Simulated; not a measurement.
# S2TlSe2, r2SCAN: a self-consistent calculation at fixed positions

Program: an electronic-structure code (development build), plane waves with its own PAW datasets. The cell is a known structure type with other elements put in, then strained and with its atoms displaced. It was generated, and needn't be a real material.

## Input

Lengths are in Å, energies in eV and positions fractional. Keys for the starting density, mixing and convergence are left out.

```yaml
crystal:
  lattice:
    - [-0.004138, 4.195513, -0.008007]
    - [4.197387, -0.004138, 0.003594]
    - [2.090401, 2.109553, -7.272817]
  atoms:
    - { symbol: S, position: [0.305703, 0.347312, 0.326417] }
    - { symbol: S, position: [0.592239, 0.66117, 0.692111] }
    - { symbol: Tl, position: [0.028845, 0.102039, 0.983191] }
    - { symbol: Se, position: [0.72113, 0.280731, 0.510296] }
    - { symbol: Se, position: [0.267007, 0.720068, 0.532072] }
kpoints:
  mp_grid: { grid: [5, 5, 3], shift: [0.5, 0.5, 0.5] }
magnetization:
  spin_polarized: false
scf:
  occupations: { method: gaussian, width: 0.0507 }
  lower_state_search: "off"
hamiltonian:
  pseudopotentials: { kind: paw }
  xc: r2scan
basis:
  ecutwfc: 500
```

## Result

- Free energy: -24221.5328 eV per cell, -4844.3066 eV per atom (its zero depends on the PAW datasets)
- Energy extrapolated to zero smearing: -24221.5301 eV per cell
- Valence electrons: 57
- k-points at the start of the run: 38
- Spin: not polarised

Electrons near each atom are the smooth valence density's integral over a sphere (radii in Å: S 1.32, Tl 1.40, Se 1.40). The spheres may overlap, only waves up to 11 Å⁻¹ are summed, and the values aren't ionic charges.

| Atom | Electrons |
|---|---|
| S 1 | 5.24 |
| S 2 | 5.53 |
| Tl 3 | 11.11 |
| Se 4 | 15.08 |
| Se 5 | 15.33 |

Long-wave Fourier components of the smooth valence density, as its integral over the cell times exp(-iG·r), in electrons:

| h k l | d, Å | Re | Im |
|---|---|---|---|
| 0 0 1 | 7.271 | -22.1 | 5.31 |
| 1 0 1 | 4.035 | 10.8 | -2.04 |
| 0 1 0 | 4.035 | -1.88 | -5.19 |
| 0 1 1 | 4.031 | 6.66 | -4.57 |
| 1 0 0 | 4.027 | 0.64 | -3.27 |
| 0 0 2 | 3.635 | 26.5 | -4.06 |
| 1 0 2 | 3.178 | 6.72 | 2.72 |
| 0 1 -1 | 3.176 | 16.6 | -4.08 |
| 0 1 2 | 3.170 | 10.9 | -3.46 |
| 1 0 -1 | 3.166 | 13.7 | 0.17 |
| 1 -1 0 | 2.970 | -9.40 | 4.00 |
| 1 1 1 | 2.964 | -11.3 | -1.14 |
| 1 -1 1 | 2.753 | 22.0 | 1.01 |
| 1 1 2 | 2.746 | 22.8 | -8.65 |

This state isn't known to be the ground state.
